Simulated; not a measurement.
# PdLa, HSE06: a self-consistent calculation at fixed positions

Program: an electronic-structure code (development build), plane waves with its own PAW datasets. The cell is a known structure type with other elements put in, at an estimated volume. It was generated, and needn't be a real material.

## Input

Lengths are in Å, energies in eV and positions fractional. Keys for the starting density, mixing and convergence are left out.

```yaml
crystal:
  lattice:
    - [3.59132, 0.0, 0.0]
    - [0.0, 3.59132, 0.0]
    - [0.0, 0.0, 3.59132]
  atoms:
    - { symbol: Pd, position: [0.0, 0.0, 0.0] }
    - { symbol: La, position: [0.5, 0.5, 0.5] }
kpoints:
  mp_grid: { grid: [3, 3, 3], shift: [0, 0, 0] }
magnetization:
  spin_polarized: false
scf:
  occupations: { method: fermi_dirac }
hamiltonian:
  pseudopotentials: { kind: paw }
  xc: hse06
basis:
  ecutwfc: 420
```

## Result

The hybrid ran on the mesh above. Its free energy and density were then corrected to a 5×5×5 mesh, by adding the change that a PBE run showed between the two meshes.

- Free energy: -13231.3905 eV per cell, -6615.6953 eV per atom (its zero depends on the PAW datasets)
- Valence electrons: 29
- k-points at the start of the run: 4
- Spin: not polarised

Electrons near each atom are the smooth valence density's integral over a sphere (radii in Å: Pd 1.40, La 1.40). The spheres may overlap, only waves up to 11 Å⁻¹ are summed, and the values aren't ionic charges.

| Atom | Electrons |
|---|---|
| Pd 1 | 17.41 |
| La 2 | 8.23 |

Long-wave Fourier components of the smooth valence density, as the integral over the cell of the density times exp(-iG·r), in electrons:

| h k l | d, Å | Re | Im |
|---|---|---|---|
| 0 0 1 | 3.591 | 8.11 | 0.00 |
| 0 1 0 | 3.591 | 8.11 | 0.00 |
| 1 0 0 | 3.591 | 8.11 | 0.00 |
| 0 1 1 | 2.539 | 12.9 | 0.00 |
| 0 1 -1 | 2.539 | 12.9 | 0.00 |
| 1 0 1 | 2.539 | 12.9 | 0.00 |
| 1 0 -1 | 2.539 | 12.9 | 0.00 |
| 1 1 0 | 2.539 | 12.9 | 0.00 |
| 1 -1 0 | 2.539 | 12.9 | 0.00 |
| 1 1 1 | 2.073 | 6.03 | 0.00 |
| 1 1 -1 | 2.073 | 6.03 | 0.00 |
| 1 -1 1 | 2.073 | 6.03 | 0.00 |
| 1 -1 -1 | 2.073 | 6.03 | 0.00 |
| 0 0 2 | 1.796 | 6.92 | 0.00 |

This state isn't known to be the ground state.
